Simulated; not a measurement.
# Ga2Ti2Fe4, r2SCAN: a self-consistent calculation at fixed positions

Program: an electronic-structure code (development build), plane waves with its own PAW datasets. The cell is a crystal's, with a point defect. It was generated, and needn't be a real material.

## Input

Lengths are in Å, energies in eV and positions fractional. Keys for the starting density, mixing and convergence are left out.

```yaml
crystal:
  lattice:
    - [-2.929994, -0.049119, 2.855056]
    - [2.887942, -0.041386, 2.813004]
    - [0.007733, 5.843401, -0.090505]
  atoms:
    - { symbol: Ga, position: [0.007182, 0.016898, 0.999326] }
    - { symbol: Ga, position: [0.485683, 0.540102, 0.47515] }
    - { symbol: Ti, position: [0.004472, 0.984957, 0.508514] }
    - { symbol: Fe, position: [0.535667, 0.473588, 0.973019] }
    - { symbol: Fe, position: [0.988384, 0.502588, 0.249575] }
    - { symbol: Ti, position: [0.507399, 0.030063, 0.728375] }
    - { symbol: Fe, position: [0.960958, 0.532712, 0.718497] }
    - { symbol: Fe, position: [0.489249, 0.013703, 0.226699] }
kpoints:
  mp_grid: { grid: [5, 5, 3], shift: [0.0, 0.0, 0.5] }
magnetization:
  spin_polarized: false
scf:
  occupations: { method: fermi_dirac }
  lower_state_search: "off"
hamiltonian:
  pseudopotentials: { kind: paw }
  xc: r2scan
basis:
  ecutwfc: 500
```

## Result

- Free energy: -30530.3462 eV per cell, -3816.2933 eV per atom (its zero depends on the PAW datasets)
- Energy extrapolated to zero smearing: -30530.1884 eV per cell
- Valence electrons: 114
- k-points at the start of the run: 38
- Spin: not polarised

Electrons near each atom are the smooth valence density's integral over a sphere (radii in Å: Ga 1.40, Ti 1.40, Fe 1.40). The spheres may overlap, only waves up to 11 Å⁻¹ are summed, and the values aren't ionic charges.

| Atom | Electrons |
|---|---|
| Ga 1 | 12.61 |
| Ga 2 | 12.80 |
| Ti 3 | 11.65 |
| Fe 4 | 16.05 |
| Fe 5 | 16.02 |
| Ti 6 | 11.59 |
| Fe 7 | 16.32 |
| Fe 8 | 16.06 |

Long-wave Fourier components of the smooth valence density, as the integral over the cell of the density times exp(-iG·r), in electrons:

| h k l | d, Å | Re | Im |
|---|---|---|---|
| 0 0 1 | 5.841 | 2.01 | -3.18 |
| 1 0 0 | 4.089 | 0.01 | 5.00 |
| 0 1 0 | 4.029 | -7.99 | 0.28 |
| 1 0 -1 | 3.389 | 0.27 | -0.97 |
| 0 1 -1 | 3.349 | 3.30 | -2.72 |
| 1 0 1 | 3.312 | -7.30 | 6.08 |
| 0 1 1 | 3.285 | 1.07 | -10.5 |
| 0 0 2 | 2.921 | -4.20 | -3.74 |
| 1 -1 0 | 2.909 | -4.72 | -10.3 |
| 1 1 0 | 2.833 | -4.56 | -2.15 |
| 1 -1 -1 | 2.606 | 0.84 | -10.6 |
| 1 -1 1 | 2.601 | 8.94 | 1.27 |
| 1 1 -1 | 2.581 | 6.98 | -6.24 |
| 1 1 1 | 2.518 | 3.68 | 4.12 |

This state isn't known to be the ground state. Spin polarisation was switched off, and a magnetic state may lie much lower.
